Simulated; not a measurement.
# YbB2Ru3, PBE: a self-consistent calculation at fixed positions

Program: an electronic-structure code (development build), plane waves with its own PAW datasets. The cell is disordered. It was generated, and needn't be a real material.

## Input

Lengths are in Å, energies in eV and positions fractional. Keys for the starting density, mixing and convergence are left out.

```yaml
crystal:
  lattice:
    - [4.123647, 0.261021, -0.855706]
    - [-0.371352, 4.959736, 0.191426]
    - [-0.713532, 0.528125, 3.94933]
  atoms:
    - { symbol: Yb, position: [0.405639, 0.153114, 0.232173] }
    - { symbol: B, position: [0.151492, 0.575349, 0.126258] }
    - { symbol: B, position: [0.761808, 0.775714, 0.242419] }
    - { symbol: Ru, position: [0.779341, 0.3351, 0.840018] }
    - { symbol: Ru, position: [0.352312, 0.67964, 0.627808] }
    - { symbol: Ru, position: [0.938185, 0.909651, 0.746689] }
kpoints:
  mp_grid: { grid: [5, 4, 5], shift: [0.0, 0.0, 0.0] }
magnetization:
  spin_polarized: false
scf:
  occupations: { method: fermi_dirac }
  lower_state_search: "off"
hamiltonian:
  pseudopotentials: { kind: paw }
  xc: pbe
basis:
  ecutwfc: 420
```

## Result

- Free energy: -31738.1074 eV per cell, -5289.6846 eV per atom (its zero depends on the PAW datasets)
- Energy extrapolated to zero smearing: -31738.0156 eV per cell
- Valence electrons: 78
- k-points at the start of the run: 51
- Spin: not polarised

Electrons near each atom are the smooth valence density's integral over a sphere (radii in Å: Yb 1.40, B 1.15, Ru 1.40). The spheres may overlap, only waves up to 11 Å⁻¹ are summed, and the values aren't ionic charges.

| Atom | Electrons |
|---|---|
| Yb 1 | 22.71 |
| B 2 | 3.25 |
| B 3 | 2.68 |
| Ru 4 | 15.68 |
| Ru 5 | 15.71 |
| Ru 6 | 15.94 |

Long-wave Fourier components of the smooth valence density, as its integral over the cell times exp(-iG·r), in electrons:

| h k l | d, Å | Re | Im |
|---|---|---|---|
| 0 1 0 | 4.889 | 8.78 | -5.97 |
| 1 0 0 | 3.928 | -8.36 | -3.61 |
| 0 0 1 | 3.707 | 1.35 | 7.79 |
| 1 0 -1 | 3.381 | 20.2 | -11.1 |
| 0 1 1 | 3.261 | -16.7 | -20.5 |
| 1 1 0 | 3.141 | 5.84 | 7.52 |
| 1 -1 0 | 2.989 | -4.34 | -12.0 |
| 1 -1 -1 | 2.962 | 14.5 | -7.45 |
| 0 1 -1 | 2.720 | 15.4 | -3.41 |
| 1 1 -1 | 2.630 | -9.62 | -31.9 |
| 0 2 0 | 2.445 | -10.6 | -5.72 |
| 1 0 1 | 2.308 | -9.18 | 21.9 |
| 0 2 1 | 2.242 | -19.1 | 6.81 |
| 1 1 1 | 2.216 | 1.15 | 25.3 |

This state isn't known to be the ground state.
